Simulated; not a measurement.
# As3Sn4, r2SCAN: a self-consistent calculation at fixed positions

Program: an electronic-structure code (development build), plane waves with its own PAW datasets. The cell matches entry 1010003 of the Crystallography Open Database, at 0.967 times its volume per atom.

## Input

Lengths are in Å, energies in eV and positions fractional. Keys for the starting density, mixing and convergence are left out.

```yaml
crystal:
  lattice:
    - [12.09406595, 0.0, 0.0]
    - [11.41996269, 3.98132102, 0.0]
    - [11.41996269, 1.93359689, 3.48025289]
  atoms:
    - { symbol: As, position: [0.0, 0.0, 0.0] }
    - { symbol: Sn, position: [0.1429, 0.1429, 0.1429] }
    - { symbol: Sn, position: [0.8571, 0.8571, 0.8571] }
    - { symbol: Sn, position: [0.2857, 0.2857, 0.2857] }
    - { symbol: Sn, position: [0.7143, 0.7143, 0.7143] }
    - { symbol: As, position: [0.4286, 0.4286, 0.4286] }
    - { symbol: As, position: [0.5714, 0.5714, 0.5714] }
kpoints:
  mp_grid: { grid: [5, 5, 5], shift: [0.0, 0.0, 0.0] }
magnetization:
  spin_polarized: false
scf:
  occupations: { method: methfessel_paxton, width: 0.1776 }
  lower_state_search: "off"
hamiltonian:
  pseudopotentials: { kind: paw }
  xc: r2scan
basis:
  ecutwfc: 500
```

## Result

- Free energy: -38748.1828 eV per cell, -5535.4547 eV per atom (its zero depends on the PAW datasets)
- Energy extrapolated to zero smearing: -38748.1834 eV per cell
- Valence electrons: 101
- k-points at the start of the run: 19
- Spin: not polarised

Electrons near each atom are the smooth valence density's integral over a sphere (radii in Å: As 1.40, Sn 1.40). The spheres may overlap, only waves up to 11 Å⁻¹ are summed, and the values aren't ionic charges.

| Atom | Electrons |
|---|---|
| As 1 | 14.04 |
| Sn 2 | 12.25 |
| Sn 3 | 12.25 |
| Sn 4 | 12.12 |
| Sn 5 | 12.12 |
| As 6 | 14.02 |
| As 7 | 14.02 |

Long-wave Fourier components of the smooth valence density, as its integral over the cell times exp(-iG·r), in electrons:

| h k l | d, Å | Re | Im |
|---|---|---|---|
| 1 1 1 | 11.867 | 0.61 | 0.00 |
| 2 2 2 | 5.934 | -1.15 | 0.00 |
| 3 3 3 | 3.956 | 4.07 | 0.00 |
| 1 0 0 | 3.480 | -1.48 | 0.00 |
| 0 0 1 | 3.480 | -1.48 | 0.00 |
| 0 1 0 | 3.480 | -1.48 | 0.00 |
| 0 1 1 | 3.431 | 4.27 | 0.00 |
| 1 0 1 | 3.431 | 4.27 | 0.00 |
| 1 1 0 | 3.431 | 4.27 | 0.00 |
| 2 1 1 | 3.255 | 1.08 | 0.00 |
| 1 1 2 | 3.255 | 1.08 | 0.00 |
| 1 2 1 | 3.255 | 1.08 | 0.00 |
| 1 2 2 | 3.139 | 4.39 | 0.00 |
| 2 1 2 | 3.139 | 4.39 | 0.00 |

This state isn't known to be the ground state.
